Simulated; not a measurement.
# H4Ti2Fe2OsF6K, PBE: a self-consistent calculation at fixed positions

Program: an electronic-structure code (development build), plane waves with its own PAW datasets. The cell is a stack of two films. It was generated, and needn't be a real material.

## Input

Lengths are in Å, energies in eV and positions fractional. Keys for the starting density, mixing and convergence are left out.

```yaml
crystal:
  lattice:
    - [4.848982, -0.005805, -0.006516]
    - [-0.595672, -4.852185, 0.028422]
    - [-0.011409, -0.048666, 8.576466]
  atoms:
    - { symbol: H, position: [0.60545, 0.520546, 0.084524] }
    - { symbol: Ti, position: [0.83921, 0.797341, 0.234842] }
    - { symbol: Ti, position: [0.362425, 0.253774, 0.23615] }
    - { symbol: H, position: [0.603453, 0.027516, 0.079648] }
    - { symbol: H, position: [0.101944, 0.522419, 0.238807] }
    - { symbol: H, position: [0.096171, 0.025916, 0.083623] }
    - { symbol: Fe, position: [0.327618, 0.71695, 0.080085] }
    - { symbol: Fe, position: [0.851304, 0.332733, 0.081733] }
    - { symbol: Os, position: [0.308749, 0.543922, 0.8825] }
    - { symbol: F, position: [0.444011, 0.360047, 0.710256] }
    - { symbol: F, position: [0.065264, 0.241055, 0.950407] }
    - { symbol: F, position: [0.048792, 0.680774, 0.765793] }
    - { symbol: F, position: [0.303581, 0.859809, 0.44352] }
    - { symbol: F, position: [0.527554, 0.83219, 0.82648] }
    - { symbol: F, position: [0.693522, 0.568389, 0.408171] }
    - { symbol: K, position: [0.876058, 0.115521, 0.58117] }
kpoints:
  mp_grid: { grid: [4, 4, 2], shift: [0.5, 0.0, 0.5] }
magnetization:
  spin_polarized: false
scf:
  occupations: { method: fermi_dirac }
  lower_state_search: "off"
hamiltonian:
  pseudopotentials: { kind: paw }
  xc: pbe
basis:
  ecutwfc: 420
```

## Result

- Free energy: -31789.8240 eV per cell, -1986.8640 eV per atom (its zero depends on the PAW datasets)
- Energy extrapolated to zero smearing: -31789.6355 eV per cell
- Valence electrons: 127
- k-points at the start of the run: 16
- Spin: not polarised

Electrons near each atom are the smooth valence density's integral over a sphere (radii in Å: H 0.66, Ti 1.40, Fe 1.40, Os 1.40, F 0.96, K 1.40). The spheres may overlap, only waves up to 11 Å⁻¹ are summed, and the values aren't ionic charges.

| Atom | Electrons |
|---|---|
| H 1 | 0.74 |
| Ti 2 | 10.96 |
| Ti 3 | 10.70 |
| H 4 | 0.65 |
| H 5 | 0.67 |
| H 6 | 0.65 |
| Fe 7 | 17.03 |
| Fe 8 | 16.91 |
| Os 9 | 16.88 |
| F 10 | 6.74 |
| F 11 | 6.99 |
| F 12 | 6.80 |
| F 13 | 6.60 |
| F 14 | 6.90 |
| F 15 | 6.68 |
| K 16 | 7.80 |

Long-wave Fourier components of the smooth valence density, as its integral over the cell times exp(-iG·r), in electrons:

| h k l | d, Å | Re | Im |
|---|---|---|---|
| 0 0 1 | 8.576 | 31.4 | -9.99 |
| 0 1 0 | 4.853 | -19.1 | 7.83 |
| 1 0 0 | 4.814 | -3.80 | -12.6 |
| 0 0 2 | 4.288 | -1.57 | -5.94 |
| 0 1 1 | 4.244 | -17.0 | -5.31 |
| 0 1 -1 | 4.203 | -15.6 | 3.28 |
| 1 0 -1 | 4.200 | -7.93 | -10.7 |
| 1 0 1 | 4.195 | 12.1 | -15.5 |
| 1 -1 0 | 3.644 | -6.25 | 15.5 |
| 1 -1 -1 | 3.366 | -1.04 | 24.8 |
| 1 -1 1 | 3.343 | -28.5 | 20.2 |
| 0 1 2 | 3.232 | -13.1 | -9.35 |
| 1 1 0 | 3.228 | 15.0 | -4.55 |
| 1 0 -2 | 3.204 | -3.68 | 7.78 |

This state isn't known to be the ground state.
